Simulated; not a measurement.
# O8Cr2Pt2, r2SCAN: a self-consistent calculation at fixed positions

Program: an electronic-structure code (development build), plane waves with its own PAW datasets. The cell is a known structure type with other elements put in, then strained and with its atoms displaced. It was generated, and needn't be a real material.

## Input

Lengths are in Å, energies in eV and positions fractional. Keys for the starting density, mixing and convergence are left out.

```yaml
crystal:
  lattice:
    - [4.816179, 2.945143, 0.053955]
    - [4.76758, -2.865398, 0.018421]
    - [0.128508, -0.027383, -4.718075]
  atoms:
    - { symbol: O, position: [0.101915, 0.114726, 0.227654] }
    - { symbol: O, position: [0.894067, 0.882791, 0.805381] }
    - { symbol: Cr, position: [0.253683, 0.246171, 0.495127] }
    - { symbol: Cr, position: [0.755428, 0.756194, 0.50514] }
    - { symbol: O, position: [0.376279, 0.904816, 0.679066] }
    - { symbol: O, position: [0.093842, 0.608462, 0.278275] }
    - { symbol: O, position: [0.621161, 0.101551, 0.284762] }
    - { symbol: O, position: [0.906184, 0.407448, 0.711005] }
    - { symbol: O, position: [0.369044, 0.411197, 0.738014] }
    - { symbol: O, position: [0.610462, 0.592521, 0.270259] }
    - { symbol: Pt, position: [0.748029, 0.2503, 0.986514] }
    - { symbol: Pt, position: [0.214787, 0.783474, 0.990666] }
kpoints:
  mp_grid: { grid: [4, 4, 4], shift: [0.0, 0.0, 0.0] }
magnetization:
  spin_polarized: false
scf:
  occupations: { method: fermi_dirac, width: 0.0694 }
  lower_state_search: "off"
hamiltonian:
  pseudopotentials: { kind: paw }
  xc: r2scan
basis:
  ecutwfc: 500
```

## Result

- Free energy: -36377.9353 eV per cell, -3031.4946 eV per atom (its zero depends on the PAW datasets)
- Energy extrapolated to zero smearing: -36377.8760 eV per cell
- Valence electrons: 112
- k-points at the start of the run: 36
- Spin: not polarised

Electrons near each atom are the smooth valence density's integral over a sphere (radii in Å: O 0.95, Cr 1.40, Pt 1.40). The spheres may overlap, only waves up to 11 Å⁻¹ are summed, and the values aren't ionic charges.

| Atom | Electrons |
|---|---|
| O 1 | 5.68 |
| O 2 | 5.80 |
| Cr 3 | 14.42 |
| Cr 4 | 14.13 |
| O 5 | 5.70 |
| O 6 | 5.70 |
| O 7 | 5.71 |
| O 8 | 5.70 |
| O 9 | 5.63 |
| O 10 | 5.58 |
| Pt 11 | 17.27 |
| Pt 12 | 17.45 |

Long-wave Fourier components of the smooth valence density, as its integral over the cell times exp(-iG·r), in electrons:

| h k l | d, Å | Re | Im |
|---|---|---|---|
| 1 0 0 | 5.005 | 5.09 | -0.09 |
| 0 1 0 | 4.931 | 2.71 | 0.08 |
| 1 1 0 | 4.791 | 4.56 | 1.48 |
| 0 0 1 | 4.719 | 1.22 | 1.28 |
| 0 1 1 | 3.444 | 2.51 | -0.74 |
| 1 0 1 | 3.433 | 6.49 | 1.88 |
| 1 0 -1 | 3.433 | 4.38 | 0.77 |
| 1 1 1 | 3.396 | 43.8 | 2.47 |
| 0 1 -1 | 3.375 | 4.33 | 0.36 |
| 1 1 -1 | 3.329 | 44.4 | 1.44 |
| 1 -1 0 | 2.905 | -1.87 | -4.84 |
| 2 1 0 | 2.819 | -1.00 | 0.60 |
| 1 2 0 | 2.779 | 0.49 | -0.05 |
| 2 0 0 | 2.503 | -27.2 | -2.93 |

This state isn't known to be the ground state.
